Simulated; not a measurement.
# Ba2YO6Gd, r2SCAN: a self-consistent calculation at fixed positions

Program: an electronic-structure code (development build), plane waves with its own PAW datasets. The cell is a known structure type with other elements put in, at an estimated volume. It was generated, and needn't be a real material.

## Input

Lengths are in Å, energies in eV and positions fractional. Keys for the starting density, mixing and convergence are left out.

```yaml
crystal:
  lattice:
    - [0.0, 4.21417, 4.21417]
    - [4.21417, 0.0, 4.21417]
    - [4.21417, 4.21417, 0.0]
  atoms:
    - { symbol: Ba, position: [0.25, 0.25, 0.25] }
    - { symbol: Ba, position: [0.75, 0.75, 0.75] }
    - { symbol: "Y", position: [0.5, 0.5, 0.5] }
    - { symbol: O, position: [0.75, 0.25, 0.25] }
    - { symbol: O, position: [0.25, 0.75, 0.25] }
    - { symbol: O, position: [0.25, 0.75, 0.75] }
    - { symbol: O, position: [0.75, 0.25, 0.75] }
    - { symbol: O, position: [0.25, 0.25, 0.75] }
    - { symbol: O, position: [0.75, 0.75, 0.25] }
    - { symbol: Gd, position: [0.0, 0.0, 0.0] }
kpoints:
  mp_grid: { grid: [4, 4, 4], shift: [0.0, 0.0, 0.0] }
magnetization:
  spin_polarized: false
scf:
  occupations: { method: fermi_dirac, width: 0.0262 }
  lower_state_search: standard
hamiltonian:
  pseudopotentials: { kind: paw }
  xc: r2scan
total_charge: 1
basis:
  ecutwfc: 500
```

## Result

- Free energy: -28561.9423 eV per cell, -2856.1942 eV per atom (its zero depends on the PAW datasets)
- Energy extrapolated to zero smearing: -28561.9403 eV per cell
- Valence electrons: 84
- k-points at the start of the run: 36 (the crystal's symmetry wasn't imposed)
- Spin: not polarised

Electrons near each atom are the smooth valence density's integral over a sphere (radii in Å: Ba 1.40, Y 1.40, O 0.95, Gd 1.40). The spheres may overlap, only waves up to 11 Å⁻¹ are summed, and the values aren't ionic charges.

| Atom | Electrons |
|---|---|
| Ba 1 | 7.31 |
| Ba 2 | 7.31 |
| Y 3 | 9.53 |
| O 4 | 5.66 |
| O 5 | 5.66 |
| O 6 | 5.66 |
| O 7 | 5.66 |
| O 8 | 5.66 |
| O 9 | 5.66 |
| Gd 10 | 16.40 |

Long-wave Fourier components of the smooth valence density, as its integral over the cell times exp(-iG·r), in electrons:

| h k l | d, Å | Re | Im |
|---|---|---|---|
| 0 0 1 | 4.866 | 6.18 | 0.00 |
| 0 1 0 | 4.866 | 6.19 | 0.00 |
| 1 0 0 | 4.866 | 6.18 | 0.00 |
| 1 1 1 | 4.866 | 6.18 | 0.00 |
| 0 1 1 | 4.214 | 19.8 | 0.00 |
| 1 0 1 | 4.214 | 19.8 | 0.00 |
| 1 1 0 | 4.214 | 19.8 | 0.00 |
| 0 1 -1 | 2.980 | 13.3 | 0.00 |
| 1 0 -1 | 2.980 | 13.3 | 0.00 |
| 1 1 2 | 2.980 | 13.3 | 0.00 |
| 1 2 1 | 2.980 | 13.3 | 0.00 |
| 1 -1 0 | 2.980 | 13.3 | 0.00 |
| 2 1 1 | 2.980 | 13.3 | 0.00 |
| 1 1 -1 | 2.541 | 4.51 | 0.00 |

This state isn't known to be the ground state.
